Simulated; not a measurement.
# Li2Mn2O6, r2SCAN: a self-consistent calculation at fixed positions

Program: an electronic-structure code (development build), plane waves with its own PAW datasets. The cell is a known structure type with other elements put in, at an estimated volume. It was generated, and needn't be a real material.

## Input

Lengths are in Å, energies in eV and positions fractional. Keys for the starting density, mixing and convergence are left out.

```yaml
crystal:
  lattice:
    - [2.61826963, 4.53497451, 0.0]
    - [-2.61826963, 4.53497451, 0.0]
    - [0.0, -3.02331363, 4.60975324]
  atoms:
    - { symbol: Li, position: [0.2875, 0.2875, 0.8625] }
    - { symbol: Li, position: [0.7875, 0.7875, 0.3625] }
    - { symbol: Mn, position: [0.0128, 0.0128, 0.0384] }
    - { symbol: Mn, position: [0.5128, 0.5128, 0.5384] }
    - { symbol: O, position: [0.1409, 0.3626, 0.2499] }
    - { symbol: O, position: [0.7464, 0.1409, 0.2499] }
    - { symbol: O, position: [0.3626, 0.7464, 0.2499] }
    - { symbol: O, position: [0.2464, 0.8626, 0.7499] }
    - { symbol: O, position: [0.8626, 0.6409, 0.7499] }
    - { symbol: O, position: [0.6409, 0.2464, 0.7499] }
kpoints:
  mp_grid: { grid: [4, 4, 4], shift: [0.0, 0.0, 0.0] }
magnetization:
  spin_polarized: false
scf:
  occupations: { method: tetrahedron }
  lower_state_search: "off"
hamiltonian:
  pseudopotentials: { kind: paw }
  xc: r2scan
basis:
  ecutwfc: 500
```

## Result

- Free energy: -11626.6805 eV per cell, -1162.6680 eV per atom (its zero depends on the PAW datasets)
- Valence electrons: 72
- k-points at the start of the run: 13
- Spin: not polarised

Electrons near each atom are the smooth valence density's integral over a sphere (radii in Å: Li 1.40, Mn 1.40, O 0.95). The spheres may overlap, only waves up to 11 Å⁻¹ are summed, and the values aren't ionic charges.

| Atom | Electrons |
|---|---|
| Li 1 | 2.88 |
| Li 2 | 2.88 |
| Mn 3 | 15.04 |
| Mn 4 | 15.04 |
| O 5 | 5.54 |
| O 6 | 5.54 |
| O 7 | 5.54 |
| O 8 | 5.54 |
| O 9 | 5.54 |
| O 10 | 5.54 |

Long-wave Fourier components of the smooth valence density, as its integral over the cell times exp(-iG·r), in electrons:

| h k l | d, Å | Re | Im |
|---|---|---|---|
| 0 1 -1 | 3.792 | 24.2 | 1.44 |
| 1 0 -1 | 3.792 | 24.2 | 1.44 |
| 1 1 0 | 3.792 | 24.2 | -1.44 |
| 1 1 -2 | 2.749 | 15.8 | 8.65 |
| 0 1 1 | 2.749 | 15.8 | -8.65 |
| 1 0 1 | 2.749 | 15.8 | -8.65 |
| 1 -1 0 | 2.618 | 11.1 | 0.00 |
| 1 2 -1 | 2.618 | 11.1 | 0.00 |
| 2 1 -1 | 2.618 | 11.1 | 0.00 |
| 0 0 2 | 2.305 | -6.85 | -4.76 |
| 1 2 0 | 2.277 | 15.8 | 0.04 |
| 1 -1 1 | 2.277 | 15.8 | 0.04 |
| 1 -1 -1 | 2.277 | -15.8 | 0.04 |
| 2 1 0 | 2.277 | -15.8 | -0.04 |

This state isn't known to be the ground state.
